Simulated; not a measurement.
# TeCs3, r2SCAN: a self-consistent calculation at fixed positions

Program: an electronic-structure code (development build), plane waves with its own PAW datasets. The system is an isolated atom, molecule or cluster in a periodic box.

## Input

Lengths are in Å, energies in eV and positions fractional. Keys for the starting density, mixing and convergence are left out.

```yaml
crystal:
  lattice:
    - [16.176641, 0.0, 0.0]
    - [0.0, 15.573771, 0.0]
    - [0.0, 0.0, 17.250918]
  atoms:
    - { symbol: Te, position: [0.508807566, 0.623887771, 0.491315827] }
    - { symbol: Cs, position: [0.362095309, 0.542844118, 0.339546329] }
    - { symbol: Cs, position: [0.488163462, 0.376112229, 0.499526714] }
    - { symbol: Cs, position: [0.637904691, 0.522789626, 0.660453671] }
kpoints:
  mp_grid: { grid: [1, 1, 1], shift: [0.0, 0.0, 0.0] }
magnetization:
  spin_polarized: true
scf:
  occupations: { method: methfessel_paxton, width: 0.15 }
hamiltonian:
  pseudopotentials: { kind: paw }
  xc: r2scan
basis:
  ecutwfc: 500
```

## Result

- Free energy: -24053.1746 eV per cell, -6013.2936 eV per atom (its zero depends on the PAW datasets)
- Energy extrapolated to zero smearing: -24053.1759 eV per cell
- Valence electrons: 43
- k-points at the start of the run: 1
- Spin: collinear
- Total spin moment of the cell: about 1.0 μB

Electrons near each atom are the smooth valence density's integral over a sphere (radii in Å: Te 1.40, Cs 1.40). The spheres may overlap, only waves up to 11 Å⁻¹ are summed, and the values aren't ionic charges. The spin moments are the program's own, from other spheres that don't overlap.

| Atom | Electrons | Spin moment, μB |
|---|---|---|
| Te 1 | 14.04 | 0.01 |
| Cs 2 | 6.67 | 0.02 |
| Cs 3 | 6.67 | 0.06 |
| Cs 4 | 6.66 | 0.03 |

Long-wave Fourier components of the smooth valence density, as its integral over the cell times exp(-iG·r), in electrons:

| h k l | d, Å | Re | Im |
|---|---|---|---|
| 0 0 1 | 17.251 | -34.0 | -0.91 |
| 1 0 0 | 16.177 | -35.7 | 0.29 |
| 0 1 0 | 15.574 | -33.7 | 8.86 |
| 1 0 1 | 11.800 | 19.7 | 0.58 |
| 1 0 -1 | 11.800 | 39.9 | -1.16 |
| 0 1 1 | 11.560 | 27.0 | -6.86 |
| 0 1 -1 | 11.560 | 24.1 | -7.83 |
| 1 1 0 | 11.219 | 26.8 | -8.02 |
| 1 -1 0 | 11.219 | 27.4 | 7.32 |
| 1 1 1 | 9.405 | -12.9 | 4.69 |
| 1 1 -1 | 9.405 | -29.6 | 9.25 |
| 1 -1 1 | 9.405 | -11.9 | -5.15 |
| 1 -1 -1 | 9.405 | -33.1 | -7.66 |
| 0 0 2 | 8.626 | 16.6 | 1.72 |

This state isn't known to be the ground state.
